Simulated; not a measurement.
# Ga2F6, a composed functional: a self-consistent calculation at fixed positions

Program: an electronic-structure code (development build), plane waves with its own PAW datasets. The cell matches entry 8100893 of the Crystallography Open Database, at 1.049 times its volume per atom.

## Input

Lengths are in Å, energies in eV and positions fractional. Keys for the starting density, mixing and convergence are left out.

```yaml
crystal:
  lattice:
    - [5.092516, 0.0, 0.0]
    - [-2.546258, 4.410248, 0.0]
    - [-2.546258, 1.470083, 4.399559]
  atoms:
    - { symbol: Ga, position: [0.0, 0.0, 0.0] }
    - { symbol: Ga, position: [0.5, 0.5, 0.5] }
    - { symbol: F, position: [0.1424, 0.6425, 0.2499] }
    - { symbol: F, position: [0.3575, 0.25, 0.2499] }
    - { symbol: F, position: [0.75, 0.8576, 0.2499] }
    - { symbol: F, position: [0.8576, 0.3575, 0.7501] }
    - { symbol: F, position: [0.6425, 0.75, 0.7501] }
    - { symbol: F, position: [0.25, 0.1424, 0.7501] }
kpoints:
  mp_grid: { grid: [4, 4, 4], shift: [0.0, 0.0, 0.0] }
magnetization:
  spin_polarized: false
scf:
  occupations: { method: fermi_dirac, width: 0.0122 }
  lower_state_search: "off"
hamiltonian:
  pseudopotentials: { kind: paw }
  xc: { exchange: { rpbe: 0.77, rpw86: 0.23 }, correlation: pbe }
basis:
  ecutwfc: 420
```

## Result

- Free energy: -12461.7985 eV per cell, -1557.7248 eV per atom (its zero depends on the PAW datasets)
- Energy extrapolated to zero smearing: -12461.7985 eV per cell
- Valence electrons: 68
- k-points at the start of the run: 14
- Spin: not polarised

Electrons near each atom are the smooth valence density's integral over a sphere (radii in Å: Ga 1.40, F 0.96). The spheres may overlap, only waves up to 11 Å⁻¹ are summed, and the values aren't ionic charges.

| Atom | Electrons |
|---|---|
| Ga 1 | 12.96 |
| Ga 2 | 12.96 |
| F 3 | 6.76 |
| F 4 | 6.76 |
| F 5 | 6.76 |
| F 6 | 6.76 |
| F 7 | 6.76 |
| F 8 | 6.76 |

Long-wave Fourier components of the smooth valence density, as its integral over the cell times exp(-iG·r), in electrons:

| h k l | d, Å | Re | Im |
|---|---|---|---|
| 0 0 1 | 4.400 | 0.02 | 0.00 |
| 1 0 -1 | 3.667 | 26.0 | 0.00 |
| 1 -1 0 | 3.667 | 26.0 | 0.00 |
| 0 1 1 | 3.667 | 26.0 | 0.00 |
| 0 1 -1 | 2.642 | 10.9 | 0.00 |
| 1 0 1 | 2.642 | 10.9 | 0.00 |
| 1 -1 -2 | 2.642 | 10.9 | 0.00 |
| 1 1 0 | 2.546 | 3.06 | 0.00 |
| 1 -2 -1 | 2.546 | 3.06 | 0.00 |
| 2 -1 -1 | 2.546 | 3.06 | 0.00 |
| 1 1 1 | 2.204 | 19.6 | 0.00 |
| 1 -2 0 | 2.204 | 19.6 | 0.00 |
| 1 -2 -2 | 2.204 | -19.6 | 0.00 |
| 2 -1 0 | 2.204 | -19.6 | 0.00 |

This state isn't known to be the ground state.
